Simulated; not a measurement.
# Hg2La2Pb2Se6, r2SCAN: a self-consistent calculation at fixed positions

Program: an electronic-structure code (development build), plane waves with its own PAW datasets. The cell is a known structure type with other elements put in, then strained and with its atoms displaced. It was generated, and needn't be a real material.

## Input

Lengths are in Å, energies in eV and positions fractional. Keys for the starting density, mixing and convergence are left out.

```yaml
crystal:
  lattice:
    - [4.312201, -0.026446, -0.011064]
    - [2.203365, -7.513516, -0.052518]
    - [0.028678, -0.068144, -11.05548]
  atoms:
    - { symbol: Hg, position: [0.427804, 0.098771, 0.755294] }
    - { symbol: Hg, position: [0.559466, 0.913347, 0.21904] }
    - { symbol: La, position: [0.042279, 0.986778, 0.995416] }
    - { symbol: La, position: [0.004873, 0.002287, 0.505501] }
    - { symbol: Pb, position: [0.76868, 0.526941, 0.735618] }
    - { symbol: Pb, position: [0.22716, 0.498225, 0.238076] }
    - { symbol: Se, position: [0.37231, 0.244949, 0.953607] }
    - { symbol: Se, position: [0.638059, 0.753095, 0.456286] }
    - { symbol: Se, position: [0.654421, 0.750155, 0.076125] }
    - { symbol: Se, position: [0.398019, 0.268926, 0.557477] }
    - { symbol: Se, position: [0.102936, 0.874963, 0.749321] }
    - { symbol: Se, position: [0.904636, 0.140755, 0.2498] }
kpoints:
  mp_grid: { grid: [4, 3, 2], shift: [0.5, 0.0, 0.5] }
magnetization:
  spin_polarized: false
scf:
  occupations: { method: gaussian, width: 0.1181 }
  lower_state_search: "off"
hamiltonian:
  pseudopotentials: { kind: paw }
  xc: r2scan
basis:
  ecutwfc: 500
```

## Result

- Free energy: -96902.9386 eV per cell, -8075.2449 eV per atom (its zero depends on the PAW datasets)
- Energy extrapolated to zero smearing: -96902.9080 eV per cell
- Valence electrons: 186
- k-points at the start of the run: 12
- Spin: not polarised

Electrons near each atom are the smooth valence density's integral over a sphere (radii in Å: Hg 1.40, La 1.40, Pb 1.40, Se 1.40). The spheres may overlap, only waves up to 11 Å⁻¹ are summed, and the values aren't ionic charges.

| Atom | Electrons |
|---|---|
| Hg 1 | 18.81 |
| Hg 2 | 19.14 |
| La 3 | 8.26 |
| La 4 | 8.20 |
| Pb 5 | 11.74 |
| Pb 6 | 11.75 |
| Se 7 | 15.15 |
| Se 8 | 15.05 |
| Se 9 | 15.94 |
| Se 10 | 15.10 |
| Se 11 | 15.20 |
| Se 12 | 15.07 |

Long-wave Fourier components of the smooth valence density, as its integral over the cell times exp(-iG·r), in electrons:

| h k l | d, Å | Re | Im |
|---|---|---|---|
| 0 0 1 | 11.055 | 3.23 | -0.43 |
| 0 1 0 | 7.499 | 43.2 | 0.45 |
| 0 1 1 | 6.242 | 20.9 | 1.12 |
| 0 1 -1 | 6.171 | -10.2 | -0.38 |
| 0 0 2 | 5.527 | -25.0 | -15.0 |
| 0 1 2 | 4.476 | -4.50 | -0.40 |
| 0 1 -2 | 4.423 | -17.5 | -0.83 |
| 1 1 0 | 4.158 | -33.8 | 1.43 |
| 1 0 0 | 4.130 | -27.6 | 0.08 |
| 1 1 1 | 3.902 | -10.3 | 1.29 |
| 1 1 -1 | 3.881 | -2.09 | -2.28 |
| 1 0 1 | 3.871 | 20.3 | -4.31 |
| 1 0 -1 | 3.867 | -21.7 | -2.98 |
| 0 2 0 | 3.750 | -11.8 | -0.05 |

This state isn't known to be the ground state.
